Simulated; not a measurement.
# Pu2O2Cl2, a composed functional: a self-consistent calculation at fixed positions

Program: an electronic-structure code (development build), plane waves with its own PAW datasets. The cell is a known structure type with other elements put in, at an estimated volume. It was generated, and needn't be a real material.

## Input

Lengths are in Å, energies in eV and positions fractional. Keys for the starting density, mixing and convergence are left out.

```yaml
crystal:
  lattice:
    - [3.684232, 0.0, 0.0]
    - [0.0, 3.684232, 0.0]
    - [0.0, 0.0, 8.357428]
  atoms:
    - { symbol: Pu, position: [0.0, 0.5, 0.13] }
    - { symbol: Pu, position: [0.5, 0.0, 0.87] }
    - { symbol: O, position: [0.0, 0.0, 0.0] }
    - { symbol: O, position: [0.5, 0.5, 0.0] }
    - { symbol: Cl, position: [0.0, 0.5, 0.67] }
    - { symbol: Cl, position: [0.5, 0.0, 0.33] }
kpoints:
  mp_grid: { grid: [3, 3, 1], shift: [0, 0, 0] }
magnetization:
  spin_polarized: false
scf:
  occupations: { method: fermi_dirac, width: 0.0977 }
hamiltonian:
  pseudopotentials: { kind: paw }
  xc: { preset: r2scan0, exx: 0.07 }
basis:
  ecutwfc: 500
```

## Result

The hybrid ran on the mesh above. Its free energy and density were then corrected to a 5×5×2 mesh, by adding the change that an r2SCAN run showed between the two meshes.

- Free energy: -33462.0247 eV per cell, -5577.0041 eV per atom (its zero depends on the PAW datasets)
- Valence electrons: 58
- Spin: not polarised

Electrons near each atom are the smooth valence density's integral over a sphere (radii in Å: Pu 1.40, O 0.95, Cl 1.28). The spheres may overlap, only waves up to 11 Å⁻¹ are summed, and the values aren't ionic charges.

| Atom | Electrons |
|---|---|
| Pu 1 | 13.62 |
| Pu 2 | 13.63 |
| O 3 | 5.99 |
| O 4 | 5.99 |
| Cl 5 | 6.23 |
| Cl 6 | 6.23 |

Long-wave Fourier components of the smooth valence density, as the integral over the cell of the density times exp(-iG·r), in electrons:

| h k l | d, Å | Re | Im |
|---|---|---|---|
| 0 0 1 | 8.357 | 24.8 | -0.01 |
| 0 0 2 | 4.179 | 3.91 | 0.01 |
| 0 1 0 | 3.684 | 0.01 | 0.03 |
| 1 0 0 | 3.684 | -0.01 | -0.03 |
| 0 1 1 | 3.371 | -0.01 | 5.23 |
| 0 1 -1 | 3.371 | 0.04 | -5.18 |
| 1 0 1 | 3.371 | 0.01 | -5.23 |
| 1 0 -1 | 3.371 | -0.04 | 5.18 |
| 0 0 3 | 2.786 | 4.29 | 0.03 |
| 0 1 2 | 2.764 | 0.00 | 18.6 |
| 0 1 -2 | 2.764 | 0.04 | -18.6 |
| 1 0 2 | 2.764 | 0.00 | -18.6 |
| 1 0 -2 | 2.764 | -0.04 | 18.6 |
| 1 1 0 | 2.605 | -9.51 | -0.05 |

This state isn't known to be the ground state.
